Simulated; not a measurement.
# Pt2F8, PBE: a self-consistent calculation at fixed positions

Program: an electronic-structure code (development build), plane waves with its own PAW datasets. The cell is strained, with displaced atoms. It was generated, and needn't be a real material.

## Input

Lengths are in Å, energies in eV and positions fractional. Keys for the starting density, mixing and convergence are left out.

```yaml
crystal:
  lattice:
    - [0.129751, 4.861973, 2.994318]
    - [-0.01614, -4.729778, 2.779455]
    - [4.470617, 0.009253, -2.791515]
  atoms:
    - { symbol: Pt, position: [0.99796, 0.996259, 0.025733] }
    - { symbol: Pt, position: [0.741565, 0.237212, 0.509203] }
    - { symbol: F, position: [0.272962, 0.986386, 0.323039] }
    - { symbol: F, position: [0.696687, 0.96161, 0.683023] }
    - { symbol: F, position: [0.707411, 0.93024, 0.170202] }
    - { symbol: F, position: [0.738204, 0.52991, 0.810536] }
    - { symbol: F, position: [0.795373, 0.516368, 0.320866] }
    - { symbol: F, position: [0.148744, 0.430677, 0.680522] }
    - { symbol: F, position: [0.207675, 0.412509, 0.157852] }
    - { symbol: F, position: [0.261073, 0.051338, 0.845599] }
kpoints:
  mp_grid: { grid: [4, 4, 4], shift: [0.0, 0.5, 0.5] }
magnetization:
  spin_polarized: false
scf:
  occupations: { method: fermi_dirac }
  lower_state_search: "off"
hamiltonian:
  pseudopotentials: { kind: paw }
  xc: pbe
basis:
  ecutwfc: 420
```

## Result

- Free energy: -31502.1944 eV per cell, -3150.2194 eV per atom (its zero depends on the PAW datasets)
- Energy extrapolated to zero smearing: -31502.1927 eV per cell
- Valence electrons: 92
- k-points at the start of the run: 32
- Spin: not polarised

Electrons near each atom are the smooth valence density's integral over a sphere (radii in Å: Pt 1.40, F 0.96). The spheres may overlap, only waves up to 11 Å⁻¹ are summed, and the values aren't ionic charges.

| Atom | Electrons |
|---|---|
| Pt 1 | 17.65 |
| Pt 2 | 17.45 |
| F 3 | 6.69 |
| F 4 | 6.73 |
| F 5 | 6.75 |
| F 6 | 6.74 |
| F 7 | 6.63 |
| F 8 | 6.70 |
| F 9 | 6.75 |
| F 10 | 6.66 |

Long-wave Fourier components of the smooth valence density, as the integral over the cell of the density times exp(-iG·r), in electrons:

| h k l | d, Å | Re | Im |
|---|---|---|---|
| 1 -1 0 | 4.790 | 1.63 | 0.35 |
| 0 0 1 | 4.523 | 1.45 | -1.05 |
| 1 0 0 | 4.501 | 14.7 | 14.4 |
| 1 0 -1 | 4.311 | 14.4 | -12.8 |
| 0 1 0 | 4.304 | 14.8 | -14.5 |
| 0 1 -1 | 4.240 | 9.86 | 15.1 |
| 1 -1 1 | 3.340 | 26.1 | -1.31 |
| 1 -1 -1 | 3.240 | 27.7 | 1.80 |
| 1 1 -1 | 2.883 | -0.98 | 1.59 |
| 2 -1 0 | 2.753 | 8.45 | -8.33 |
| 2 -1 -1 | 2.681 | 11.6 | 10.8 |
| 1 0 1 | 2.647 | 7.01 | -12.2 |
| 1 -2 1 | 2.630 | 11.7 | 8.26 |
| 1 -2 0 | 2.619 | 6.37 | -8.19 |

This state isn't known to be the ground state.
